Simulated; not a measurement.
# Cu2P2O6, r2SCAN: a self-consistent calculation at fixed positions

Program: an electronic-structure code (development build), plane waves with its own PAW datasets. The cell is a known structure type with other elements put in, at an estimated volume. It was generated, and needn't be a real material.

## Input

Lengths are in Å, energies in eV and positions fractional. Keys for the starting density, mixing and convergence are left out.

```yaml
crystal:
  lattice:
    - [5.091799, 0.0, 0.0]
    - [-2.545899, 4.409629, 0.0]
    - [0.0, -2.939749, 5.478249]
  atoms:
    - { symbol: Cu, position: [0.0, 0.0, 0.0] }
    - { symbol: Cu, position: [0.5, 0.0, 0.5] }
    - { symbol: P, position: [0.25, 0.5, 0.75] }
    - { symbol: P, position: [0.75, 0.5, 0.25] }
    - { symbol: O, position: [0.5181, 0.5, 0.75] }
    - { symbol: O, position: [0.25, 0.7681, 0.75] }
    - { symbol: O, position: [0.9819, 0.2319, 0.75] }
    - { symbol: O, position: [0.4819, 0.5, 0.25] }
    - { symbol: O, position: [0.75, 0.2319, 0.25] }
    - { symbol: O, position: [0.0181, 0.7681, 0.25] }
kpoints:
  mp_grid: { grid: [4, 5, 4], shift: [0.0, 0.5, 0.5] }
magnetization:
  spin_polarized: false
scf:
  occupations: { method: fermi_dirac, width: 0.0298 }
  lower_state_search: "off"
hamiltonian:
  pseudopotentials: { kind: paw }
  xc: r2scan
basis:
  ecutwfc: 500
```

## Result

- Free energy: -18186.9120 eV per cell, -1818.6912 eV per atom (its zero depends on the PAW datasets)
- Energy extrapolated to zero smearing: -18186.9120 eV per cell
- Valence electrons: 84
- k-points at the start of the run: 40
- Spin: not polarised

Electrons near each atom are the smooth valence density's integral over a sphere (radii in Å: Cu 1.40, P 1.39, O 0.95). The spheres may overlap, only waves up to 11 Å⁻¹ are summed, and the values aren't ionic charges.

| Atom | Electrons |
|---|---|
| Cu 1 | 18.10 |
| Cu 2 | 18.10 |
| P 3 | 11.25 |
| P 4 | 11.25 |
| O 5 | 6.07 |
| O 6 | 6.07 |
| O 7 | 6.07 |
| O 8 | 6.07 |
| O 9 | 6.07 |
| O 10 | 6.07 |

Long-wave Fourier components of the smooth valence density, as its integral over the cell times exp(-iG·r), in electrons:

| h k l | d, Å | Re | Im |
|---|---|---|---|
| 0 1 0 | 3.885 | 19.4 | 0.00 |
| 1 0 -1 | 3.885 | 19.4 | 0.00 |
| 1 -1 1 | 3.885 | 19.4 | 0.00 |
| 1 0 1 | 3.006 | 39.6 | 0.00 |
| 0 1 -2 | 3.006 | 39.6 | 0.00 |
| 1 -1 -1 | 3.006 | 39.6 | 0.00 |
| 0 0 2 | 2.739 | -0.32 | 0.00 |
| 1 1 -1 | 2.546 | 19.3 | 0.00 |
| 1 -2 1 | 2.546 | 19.3 | 0.00 |
| 2 -1 0 | 2.546 | 19.3 | 0.00 |
| 1 -2 2 | 2.309 | 16.1 | 0.00 |
| 1 1 0 | 2.309 | 16.1 | 0.00 |
| 1 1 -2 | 2.309 | -16.1 | 0.00 |
| 1 -2 0 | 2.309 | -16.1 | 0.00 |

This state isn't known to be the ground state.
